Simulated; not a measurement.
# LaAs, a composed functional: a self-consistent calculation at fixed positions

Program: an electronic-structure code (development build), plane waves with its own PAW datasets. The cell is a known structure type with other elements put in, at an estimated volume. It was generated, and needn't be a real material.

## Input

Lengths are in Å, energies in eV and positions fractional. Keys for the starting density, mixing and convergence are left out.

```yaml
crystal:
  lattice:
    - [0.0, 3.111106, 3.111106]
    - [3.111106, 0.0, 3.111106]
    - [3.111106, 3.111106, 0.0]
  atoms:
    - { symbol: La, position: [0.0, 0.0, 0.0] }
    - { symbol: As, position: [0.5, 0.5, 0.5] }
kpoints:
  mp_grid: { grid: [3, 3, 3], shift: [0, 0, 0] }
magnetization:
  spin_polarized: false
scf:
  occupations: { method: fermi_dirac }
hamiltonian:
  pseudopotentials: { kind: paw }
  xc: { preset: r2scan0, exx: 0.297 }
basis:
  ecutwfc: 500
```

## Result

The hybrid ran on the mesh above. Its free energy and density were then corrected to a 5×5×5 mesh, by adding the change that an r2SCAN run showed between the two meshes.

- Free energy: -11132.0487 eV per cell, -5566.0244 eV per atom (its zero depends on the PAW datasets)
- Valence electrons: 26
- k-points at the start of the run: 4
- Spin: not polarised

Electrons near each atom are the smooth valence density's integral over a sphere (radii in Å: La 1.40, As 1.40). The spheres may overlap, only waves up to 11 Å⁻¹ are summed, and the values aren't ionic charges.

| Atom | Electrons |
|---|---|
| La 1 | 8.06 |
| As 2 | 14.24 |

Long-wave Fourier components of the smooth valence density, as its integral over the cell times exp(-iG·r), in electrons:

| h k l | d, Å | Re | Im |
|---|---|---|---|
| 0 0 1 | 3.592 | -6.22 | 0.00 |
| 0 1 0 | 3.592 | -6.22 | 0.00 |
| 1 0 0 | 3.592 | -6.22 | 0.00 |
| 1 1 1 | 3.592 | -6.22 | 0.00 |
| 0 1 1 | 3.111 | 14.6 | 0.00 |
| 1 0 1 | 3.111 | 14.6 | 0.00 |
| 1 1 0 | 3.111 | 14.6 | 0.00 |
| 0 1 -1 | 2.200 | 9.74 | 0.00 |
| 1 0 -1 | 2.200 | 9.74 | 0.00 |
| 1 1 2 | 2.200 | 9.74 | 0.00 |
| 1 2 1 | 2.200 | 9.74 | 0.00 |
| 1 -1 0 | 2.200 | 9.74 | 0.00 |
| 2 1 1 | 2.200 | 9.74 | 0.00 |
| 0 1 2 | 1.876 | -5.48 | 0.00 |

This state isn't known to be the ground state.
